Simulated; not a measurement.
# LaN, PBEsol: a self-consistent calculation at fixed positions

Program: an electronic-structure code (development build), plane waves with its own PAW datasets. The cell is a known structure type with other elements put in, at an estimated volume. It was generated, and needn't be a real material.

## Input

Lengths are in Å, energies in eV and positions fractional. Keys for the starting density, mixing and convergence are left out.

```yaml
crystal:
  lattice:
    - [0.0, 2.651183, 2.651183]
    - [2.651183, 0.0, 2.651183]
    - [2.651183, 2.651183, 0.0]
  atoms:
    - { symbol: La, position: [0.5, 0.5, 0.5] }
    - { symbol: "N", position: [0.0, 0.0, 0.0] }
kpoints:
  mp_grid: { grid: [6, 6, 6], shift: [0.0, 0.0, 0.0] }
magnetization:
  spin_polarized: false
scf:
  occupations: { method: fermi_dirac, width: 0.0477 }
  lower_state_search: "off"
hamiltonian:
  pseudopotentials: { kind: paw }
  xc: pbesol
basis:
  ecutwfc: 420
```

## Result

- Free energy: -6542.4640 eV per cell, -3271.2320 eV per atom (its zero depends on the PAW datasets)
- Energy extrapolated to zero smearing: -6542.4629 eV per cell
- Valence electrons: 16
- k-points at the start of the run: 16
- Spin: not polarised

Electrons near each atom are the smooth valence density's integral over a sphere (radii in Å: La 1.40, N 1.02). The spheres may overlap, only waves up to 11 Å⁻¹ are summed, and the values aren't ionic charges.

| Atom | Electrons |
|---|---|
| La 1 | 8.26 |
| N 2 | 4.69 |

Long-wave Fourier components of the smooth valence density, as its integral over the cell times exp(-iG·r), in electrons:

| h k l | d, Å | Re | Im |
|---|---|---|---|
| 0 0 1 | 3.061 | -0.62 | 0.00 |
| 0 1 0 | 3.061 | -0.62 | 0.00 |
| 1 0 0 | 3.061 | -0.62 | 0.00 |
| 1 1 1 | 3.061 | -0.62 | 0.00 |
| 0 1 1 | 2.651 | 6.34 | 0.00 |
| 1 0 1 | 2.651 | 6.34 | 0.00 |
| 1 1 0 | 2.651 | 6.34 | 0.00 |
| 0 1 -1 | 1.875 | 2.78 | 0.00 |
| 1 0 -1 | 1.875 | 2.78 | 0.00 |
| 1 1 2 | 1.875 | 2.78 | 0.00 |
| 1 -1 0 | 1.875 | 2.78 | 0.00 |
| 1 2 1 | 1.875 | 2.78 | 0.00 |
| 2 1 1 | 1.875 | 2.78 | 0.00 |
| 0 1 2 | 1.599 | 0.78 | 0.00 |

This state isn't known to be the ground state.
